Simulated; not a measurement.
# TbIrO6Ba2, r2SCAN: a self-consistent calculation at fixed positions

Program: an electronic-structure code (development build), plane waves with its own PAW datasets. The cell matches entry 1529057 of the Crystallography Open Database, at 1.007 times its volume per atom.

## Input

Lengths are in Å, energies in eV and positions fractional. Keys for the starting density, mixing and convergence are left out.

```yaml
crystal:
  lattice:
    - [0.0, 4.201786, 4.201786]
    - [4.201786, 0.0, 4.201786]
    - [4.201786, 4.201786, 0.0]
  atoms:
    - { symbol: Tb, position: [0.5, 0.5, 0.5] }
    - { symbol: Ir, position: [0.0, 0.0, 0.0] }
    - { symbol: O, position: [0.765, 0.235, 0.235] }
    - { symbol: O, position: [0.235, 0.765, 0.235] }
    - { symbol: O, position: [0.235, 0.765, 0.765] }
    - { symbol: O, position: [0.765, 0.235, 0.765] }
    - { symbol: O, position: [0.235, 0.235, 0.765] }
    - { symbol: O, position: [0.765, 0.765, 0.235] }
    - { symbol: Ba, position: [0.25, 0.25, 0.25] }
    - { symbol: Ba, position: [0.75, 0.75, 0.75] }
kpoints:
  mp_grid: { grid: [4, 4, 4], shift: [0.0, 0.0, 0.0] }
magnetization:
  spin_polarized: false
scf:
  occupations: { method: fermi_dirac, width: 0.0104 }
  lower_state_search: standard
hamiltonian:
  pseudopotentials: { kind: paw }
  xc: r2scan
basis:
  ecutwfc: 500
```

## Result

- Free energy: -37250.2647 eV per cell, -3725.0265 eV per atom (its zero depends on the PAW datasets)
- Energy extrapolated to zero smearing: -37250.2618 eV per cell
- Valence electrons: 92
- k-points at the start of the run: 36 (the crystal's symmetry wasn't imposed)
- Spin: not polarised

Electrons near each atom are the smooth valence density's integral over a sphere (radii in Å: Tb 1.40, Ir 1.40, O 0.95, Ba 1.40). The spheres may overlap, only waves up to 11 Å⁻¹ are summed, and the values aren't ionic charges.

| Atom | Electrons |
|---|---|
| Tb 1 | 17.06 |
| Ir 2 | 16.58 |
| O 3 | 5.71 |
| O 4 | 5.71 |
| O 5 | 5.71 |
| O 6 | 5.71 |
| O 7 | 5.71 |
| O 8 | 5.71 |
| Ba 9 | 7.35 |
| Ba 10 | 7.35 |

Long-wave Fourier components of the smooth valence density, as its integral over the cell times exp(-iG·r), in electrons:

| h k l | d, Å | Re | Im |
|---|---|---|---|
| 0 0 1 | 4.852 | 1.29 | 0.00 |
| 0 1 0 | 4.852 | 1.29 | 0.00 |
| 1 0 0 | 4.852 | 1.29 | 0.00 |
| 1 1 1 | 4.852 | 1.29 | 0.00 |
| 0 1 1 | 4.202 | 26.4 | 0.00 |
| 1 0 1 | 4.202 | 26.4 | 0.00 |
| 1 1 0 | 4.202 | 26.4 | 0.00 |
| 0 1 -1 | 2.971 | 19.1 | 0.00 |
| 1 0 -1 | 2.971 | 19.1 | 0.00 |
| 1 1 2 | 2.971 | 19.1 | 0.00 |
| 1 2 1 | 2.971 | 19.1 | 0.00 |
| 1 -1 0 | 2.971 | 19.1 | 0.00 |
| 2 1 1 | 2.971 | 19.1 | 0.00 |
| 0 1 2 | 2.534 | -2.63 | 0.00 |

This state isn't known to be the ground state.
